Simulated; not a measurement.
# Tm2Ga6, r2SCAN: a self-consistent calculation at fixed positions

Program: an electronic-structure code (development build), plane waves with its own PAW datasets. The cell matches entry 1522288 of the Crystallography Open Database, at 1.002 times its volume per atom.

## Input

Lengths are in Å, energies in eV and positions fractional. Keys for the starting density, mixing and convergence are left out.

```yaml
crystal:
  lattice:
    - [4.19015551, 0.0, 0.0]
    - [0.0, 4.19015551, 0.0]
    - [0.0, 0.0, 8.38031102]
  atoms:
    - { symbol: Tm, position: [0.0, 0.0, 0.0], spin: 2.0 }
    - { symbol: Tm, position: [0.0, 0.0, 0.5], spin: -2.0 }
    - { symbol: Ga, position: [0.0, 0.5, 0.25] }
    - { symbol: Ga, position: [0.0, 0.5, 0.75] }
    - { symbol: Ga, position: [0.5, 0.0, 0.25] }
    - { symbol: Ga, position: [0.5, 0.0, 0.75] }
    - { symbol: Ga, position: [0.5, 0.5, 0.0] }
    - { symbol: Ga, position: [0.5, 0.5, 0.5] }
kpoints:
  mp_grid: { grid: [4, 4, 2], shift: [0.0, 0.0, 0.5] }
magnetization:
  spin_polarized: true
scf:
  occupations: { method: fermi_dirac }
hamiltonian:
  pseudopotentials: { kind: paw }
  xc: r2scan
basis:
  ecutwfc: 500
```

## Result

- Free energy: -48591.4749 eV per cell, -6073.9344 eV per atom (its zero depends on the PAW datasets)
- Energy extrapolated to zero smearing: -48591.3879 eV per cell
- Valence electrons: 124
- k-points at the start of the run: 16 (the crystal's symmetry wasn't imposed)
- Spin: collinear
- Total spin moment of the cell: about 0.0 μB

Electrons near each atom are the smooth valence density's integral over a sphere (radii in Å: Tm 1.40, Ga 1.40). The spheres may overlap, only waves up to 11 Å⁻¹ are summed, and the values aren't ionic charges. The spin moments are the program's own, from other spheres that don't overlap.

| Atom | Electrons | Spin moment, μB |
|---|---|---|
| Tm 1 | 20.93 | 1.64 |
| Tm 2 | 20.93 | -1.64 |
| Ga 3 | 12.00 | 0.00 |
| Ga 4 | 12.00 | 0.00 |
| Ga 5 | 12.01 | 0.00 |
| Ga 6 | 12.01 | 0.00 |
| Ga 7 | 12.00 | 0.00 |
| Ga 8 | 12.00 | 0.00 |

Long-wave Fourier components of the smooth valence density, as its integral over the cell times exp(-iG·r), in electrons:

| h k l | d, Å | Re | Im |
|---|---|---|---|
| 0 0 2 | 4.190 | 15.7 | 0.00 |
| 0 1 0 | 4.190 | 15.7 | 0.00 |
| 1 0 0 | 4.190 | 15.7 | 0.00 |
| 0 1 2 | 2.963 | 12.9 | 0.00 |
| 0 1 -2 | 2.963 | 12.9 | 0.00 |
| 1 0 2 | 2.963 | 13.0 | 0.00 |
| 1 0 -2 | 2.963 | 13.0 | 0.00 |
| 1 1 0 | 2.963 | 13.0 | 0.00 |
| 1 -1 0 | 2.963 | 13.0 | 0.00 |
| 1 1 2 | 2.419 | 74.8 | 0.00 |
| 1 1 -2 | 2.419 | 74.8 | 0.00 |
| 1 -1 2 | 2.419 | 74.8 | 0.00 |
| 1 -1 -2 | 2.419 | 74.8 | 0.00 |
| 0 0 4 | 2.095 | 67.0 | 0.00 |

This state isn't known to be the ground state. An open f shell has many self-consistent states, and a run often ends in a higher one.
